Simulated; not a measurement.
# SbBi, RPBE: a self-consistent calculation at fixed positions

Program: an electronic-structure code (development build), plane waves with its own PAW datasets. The cell is a crystal's, with a point defect. It was generated, and needn't be a real material.

## Input

Lengths are in Å, energies in eV and positions fractional. Keys for the starting density, mixing and convergence are left out.

```yaml
crystal:
  lattice:
    - [3.505933, 3.034481, 0.097612]
    - [3.4342, -2.956154, -0.019302]
    - [1.160836, -0.045663, -3.109237]
  atoms:
    - { symbol: Sb, position: [0.242286, 0.376371, 0.757862] }
    - { symbol: Bi, position: [0.72157, 0.761755, 0.159475] }
kpoints:
  mp_grid: { grid: [4, 4, 6], shift: [0.5, 0.0, 0.5] }
magnetization:
  spin_polarized: false
scf:
  occupations: { method: fermi_dirac }
  lower_state_search: "off"
hamiltonian:
  pseudopotentials: { kind: paw }
  xc: rpbe
basis:
  ecutwfc: 420
```

## Result

- Free energy: -18904.9268 eV per cell, -9452.4634 eV per atom (its zero depends on the PAW datasets)
- Energy extrapolated to zero smearing: -18904.9078 eV per cell
- Valence electrons: 30
- k-points at the start of the run: 48
- Spin: not polarised

Electrons near each atom are the smooth valence density's integral over a sphere (radii in Å: Sb 1.40, Bi 1.40). The spheres may overlap, only waves up to 11 Å⁻¹ are summed, and the values aren't ionic charges.

| Atom | Electrons |
|---|---|
| Sb 1 | 12.98 |
| Bi 2 | 12.76 |

Long-wave Fourier components of the smooth valence density, as its integral over the cell times exp(-iG·r), in electrons:

| h k l | d, Å | Re | Im |
|---|---|---|---|
| 1 0 0 | 4.490 | -1.37 | -0.75 |
| 0 1 0 | 4.337 | -7.25 | 2.73 |
| 1 1 0 | 3.263 | -15.4 | 5.49 |
| 0 0 1 | 3.120 | 4.87 | 2.23 |
| 1 -1 0 | 2.993 | 13.5 | 8.54 |
| 0 1 1 | 2.906 | 12.4 | -2.83 |
| 1 0 1 | 2.851 | 13.9 | 5.04 |
| 1 1 1 | 2.775 | -10.4 | -0.16 |
| 1 0 -1 | 2.347 | -12.3 | 1.50 |
| 0 1 -1 | 2.274 | -9.35 | 7.86 |
| 2 0 0 | 2.245 | -11.6 | -2.51 |
| 1 -1 -1 | 2.202 | 6.62 | 0.81 |
| 0 2 0 | 2.168 | -4.87 | 7.13 |
| 1 -1 1 | 2.120 | -0.93 | 1.04 |

This state isn't known to be the ground state.
